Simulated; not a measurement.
# Se10Cr5K5, a composed functional +U: a self-consistent calculation at fixed positions

Program: an electronic-structure code (development build), plane waves with its own PAW datasets. The cell is a slab in vacuum. It was generated, and needn't be a real material.

## Input

Lengths are in Å, energies in eV and positions fractional. Keys for the starting density, mixing and convergence are left out.

```yaml
crystal:
  lattice:
    - [3.879661, 0.0, 0.0]
    - [-1.947102, 3.362506, 0.0]
    - [0.0, 0.0, 49.151669]
  atoms:
    - { symbol: Se, position: [0.07639, 0.417136, 0.129794], spin: 0.0 }
    - { symbol: Se, position: [0.412252, 0.158472, 0.287016], spin: 0.0 }
    - { symbol: Se, position: [0.717435, 0.829271, 0.44306], spin: 0.0 }
    - { symbol: Se, position: [0.111261, 0.5406, 0.597266], spin: 0.0 }
    - { symbol: Se, position: [0.326472, 0.082778, 0.74979], spin: 0.0 }
    - { symbol: Se, position: [0.388526, 0.172056, 0.069544], spin: 0.0 }
    - { symbol: Se, position: [0.696756, 0.775325, 0.223474], spin: 0.0 }
    - { symbol: Se, position: [0.067736, 0.570934, 0.376369], spin: 0.0 }
    - { symbol: Se, position: [0.427401, 0.129501, 0.53773], spin: 0.0 }
    - { symbol: Se, position: [0.634035, 0.799424, 0.690659], spin: 0.0 }
    - { symbol: Cr, position: [0.680931, 0.760389, 0.10334], spin: 3.0 }
    - { symbol: Cr, position: [0.048628, 0.467205, 0.260194], spin: 3.0 }
    - { symbol: Cr, position: [0.279915, 0.089972, 0.410971], spin: 3.0 }
    - { symbol: Cr, position: [0.737119, 0.757745, 0.564385], spin: 3.0 }
    - { symbol: Cr, position: [0.046189, 0.511931, 0.715596], spin: 3.0 }
    - { symbol: K, position: [0.129192, 0.505209, 0.024639], spin: 0.0 }
    - { symbol: K, position: [0.357203, 0.098815, 0.188217], spin: 0.0 }
    - { symbol: K, position: [0.783024, 0.827344, 0.330379], spin: 0.0 }
    - { symbol: K, position: [0.003641, 0.458774, 0.478602], spin: 0.0 }
    - { symbol: K, position: [0.362939, 0.084709, 0.644422], spin: 0.0 }
kpoints:
  mp_grid: { grid: [5, 5, 1], shift: [0.5, 0.0, 0.0] }
magnetization:
  spin_polarized: true
scf:
  occupations: { method: fermi_dirac }
hamiltonian:
  pseudopotentials: { kind: paw }
  xc:
    exchange: { pbe: { weight: 1.0, kappa: 0.694, mu: 0.2549 } }
    correlation: lyp
  hubbard:
    projectors: all-electron-ortho-atomic
    sites: [{ species: Cr, l: d, u_eff: 2.2 }]
basis:
  ecutwfc: 420
```

## Result

- Free energy: -79520.4398 eV per cell, -3976.0220 eV per atom (its zero depends on the PAW datasets)
- Energy extrapolated to zero smearing: -79520.3453 eV per cell
- Valence electrons: 275
- k-points at the start of the run: 13
- Spin: collinear

Electrons near each atom are the smooth valence density's integral over a sphere (radii in Å: Se 1.40, Cr 1.40, K 1.40). The spheres may overlap, only waves up to 11 Å⁻¹ are summed, and the values aren't ionic charges. The spin moments are the program's own, from other spheres that don't overlap.

| Atom | Electrons | Spin moment, μB |
|---|---|---|
| Se 1 | 15.07 | -0.17 |
| Se 2 | 15.15 | -0.14 |
| Se 3 | 15.16 | -0.12 |
| Se 4 | 15.02 | -0.20 |
| Se 5 | 14.80 | -0.38 |
| Se 6 | 15.04 | -0.14 |
| Se 7 | 15.07 | -0.20 |
| Se 8 | 15.03 | -0.20 |
| Se 9 | 15.05 | -0.17 |
| Se 10 | 15.19 | -0.14 |
| Cr 11 | 13.00 | 3.07 |
| Cr 12 | 12.90 | 3.24 |
| Cr 13 | 12.92 | 3.21 |
| Cr 14 | 13.02 | 3.07 |
| Cr 15 | 13.08 | 2.98 |
| K 16 | 7.87 | 0.00 |
| K 17 | 7.95 | -0.01 |
| K 18 | 7.93 | -0.01 |
| K 19 | 7.95 | -0.01 |
| K 20 | 7.90 | -0.01 |

Long-wave Fourier components of the smooth valence density, as its integral over the cell times exp(-iG·r), in electrons:

| h k l | d, Å | Re | Im |
|---|---|---|---|
| 0 0 1 | 49.152 | -60.4 | -45.0 |
| 0 0 2 | 24.576 | -19.0 | -55.5 |
| 0 0 3 | 16.384 | 15.1 | -32.8 |
| 0 0 4 | 12.288 | 8.30 | -6.29 |
| 0 0 5 | 9.830 | -18.3 | -1.71 |
| 0 0 6 | 8.192 | -65.4 | -22.0 |
| 0 0 7 | 7.022 | 38.4 | 22.6 |
| 0 0 8 | 6.144 | -4.47 | 13.5 |
| 0 0 9 | 5.461 | 7.93 | -4.84 |
| 0 0 10 | 4.915 | 0.52 | -3.59 |
| 0 0 11 | 4.468 | 10.1 | -16.7 |
| 0 0 12 | 4.096 | -23.7 | -10.5 |
| 0 0 13 | 3.781 | 8.94 | 18.6 |
| 0 0 14 | 3.511 | -2.70 | 10.4 |

This state isn't known to be the ground state.
